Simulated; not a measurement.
# W2O8Cd2, r2SCAN: a self-consistent calculation at fixed positions

Program: an electronic-structure code (development build), plane waves with its own PAW datasets. The cell matches entry 1530434 of the Crystallography Open Database, at 1.021 times its volume per atom.

## Input

Lengths are in Å, energies in eV and positions fractional. Keys for the starting density, mixing and convergence are left out.

```yaml
crystal:
  lattice:
    - [5.0473865, 0.0, 0.0]
    - [-0.1305796, 5.12325336, 0.0]
    - [0.0, 0.0, 5.90623762]
  atoms:
    - { symbol: W, position: [0.0, 0.25, 0.1784] }
    - { symbol: W, position: [0.0, 0.75, 0.8216] }
    - { symbol: O, position: [0.2037, 0.4474, 0.9033] }
    - { symbol: O, position: [0.7963, 0.0526, 0.9033] }
    - { symbol: O, position: [0.7963, 0.5526, 0.0967] }
    - { symbol: O, position: [0.2037, 0.9474, 0.0967] }
    - { symbol: O, position: [0.2429, 0.3874, 0.3719] }
    - { symbol: O, position: [0.7571, 0.1126, 0.3719] }
    - { symbol: O, position: [0.7571, 0.6126, 0.6281] }
    - { symbol: O, position: [0.2429, 0.8874, 0.6281] }
    - { symbol: Cd, position: [0.5, 0.75, 0.3018] }
    - { symbol: Cd, position: [0.5, 0.25, 0.6982] }
kpoints:
  mp_grid: { grid: [4, 4, 3], shift: [0.0, 0.5, 0.5] }
magnetization:
  spin_polarized: false
scf:
  occupations: { method: fermi_dirac, width: 0.0148 }
  lower_state_search: "off"
hamiltonian:
  pseudopotentials: { kind: paw }
  xc: r2scan
basis:
  ecutwfc: 500
```

## Result

- Free energy: -41883.6323 eV per cell, -3490.3027 eV per atom (its zero depends on the PAW datasets)
- Energy extrapolated to zero smearing: -41883.6323 eV per cell
- Valence electrons: 116
- k-points at the start of the run: 16
- Spin: not polarised

Electrons near each atom are the smooth valence density's integral over a sphere (radii in Å: W 1.40, O 0.95, Cd 1.40). The spheres may overlap, only waves up to 11 Å⁻¹ are summed, and the values aren't ionic charges.

| Atom | Electrons |
|---|---|
| W 1 | 13.35 |
| W 2 | 13.35 |
| O 3 | 5.78 |
| O 4 | 5.78 |
| O 5 | 5.78 |
| O 6 | 5.78 |
| O 7 | 5.76 |
| O 8 | 5.76 |
| O 9 | 5.76 |
| O 10 | 5.76 |
| Cd 11 | 18.64 |
| Cd 12 | 18.64 |

Long-wave Fourier components of the smooth valence density, as its integral over the cell times exp(-iG·r), in electrons:

| h k l | d, Å | Re | Im |
|---|---|---|---|
| 0 0 1 | 5.906 | 1.41 | 0.00 |
| 1 0 0 | 5.046 | -5.58 | 0.00 |
| 0 1 1 | 3.870 | 7.37 | 0.00 |
| 0 1 -1 | 3.870 | -7.37 | 0.00 |
| 1 0 1 | 3.836 | 21.5 | 0.00 |
| 1 0 -1 | 3.836 | 21.5 | 0.00 |
| 1 -1 1 | 3.100 | 39.1 | 0.00 |
| 1 -1 -1 | 3.100 | -39.1 | 0.00 |
| 1 1 1 | 3.043 | -37.5 | 0.00 |
| 1 1 -1 | 3.043 | 37.5 | 0.00 |
| 0 0 2 | 2.953 | -24.5 | 0.00 |
| 0 2 0 | 2.562 | -20.6 | 0.00 |
| 0 1 2 | 2.558 | -8.50 | 0.00 |
| 0 1 -2 | 2.558 | 8.50 | 0.00 |

This state isn't known to be the ground state.
